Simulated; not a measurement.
# Na2O2Hg, PBE: a self-consistent calculation at fixed positions

Program: an electronic-structure code (development build), plane waves with its own PAW datasets. The cell is strained, with displaced atoms. It was generated, and needn't be a real material.

## Input

Lengths are in Å, energies in eV and positions fractional. Keys for the starting density, mixing and convergence are left out.

```yaml
crystal:
  lattice:
    - [0.013723, 3.426522, 0.008896]
    - [3.321801, 0.013723, -0.051918]
    - [1.768865, 1.702799, -6.414947]
  atoms:
    - { symbol: Na, position: [0.351536, 0.362172, 0.352745] }
    - { symbol: Na, position: [0.649718, 0.68098, 0.657797] }
    - { symbol: O, position: [0.14311, 0.147329, 0.703453] }
    - { symbol: O, position: [0.866016, 0.882812, 0.275153] }
    - { symbol: Hg, position: [0.034938, 0.989792, 0.979104] }
kpoints:
  mp_grid: { grid: [5, 6, 3], shift: [0.5, 0.5, 0.0] }
magnetization:
  spin_polarized: false
scf:
  occupations: { method: fermi_dirac }
  lower_state_search: "off"
hamiltonian:
  pseudopotentials: { kind: paw }
  xc: pbe
basis:
  ecutwfc: 420
```

## Result

- Free energy: -17920.5886 eV per cell, -3584.1177 eV per atom (its zero depends on the PAW datasets)
- Energy extrapolated to zero smearing: -17920.5886 eV per cell
- Valence electrons: 50
- k-points at the start of the run: 45
- Spin: not polarised

Electrons near each atom are the smooth valence density's integral over a sphere (radii in Å: Na 1.40, O 0.95, Hg 1.40). The spheres may overlap, only waves up to 11 Å⁻¹ are summed, and the values aren't ionic charges.

| Atom | Electrons |
|---|---|
| Na 1 | 8.45 |
| Na 2 | 8.44 |
| O 3 | 5.83 |
| O 4 | 5.68 |
| Hg 5 | 19.42 |

Long-wave Fourier components of the smooth valence density, as the integral over the cell of the density times exp(-iG·r), in electrons:

| h k l | d, Å | Re | Im |
|---|---|---|---|
| 0 0 1 | 6.391 | 5.52 | 2.39 |
| 1 0 0 | 3.314 | 11.1 | -3.09 |
| 1 0 1 | 3.305 | 14.7 | -0.79 |
| 0 1 1 | 3.239 | 13.2 | 3.31 |
| 0 0 2 | 3.196 | -0.54 | 2.55 |
| 0 1 0 | 3.189 | 12.0 | 1.23 |
| 1 0 -1 | 2.677 | 15.8 | -2.79 |
| 1 0 2 | 2.663 | 15.7 | -1.18 |
| 0 1 2 | 2.660 | 14.9 | 0.81 |
| 0 1 -1 | 2.580 | 16.2 | -0.86 |
| 1 1 1 | 2.394 | 28.7 | -2.64 |
| 1 -1 0 | 2.375 | 28.5 | -0.71 |
| 1 1 2 | 2.256 | -1.66 | 2.78 |
| 1 -1 -1 | 2.245 | 0.55 | -4.68 |

This state isn't known to be the ground state.
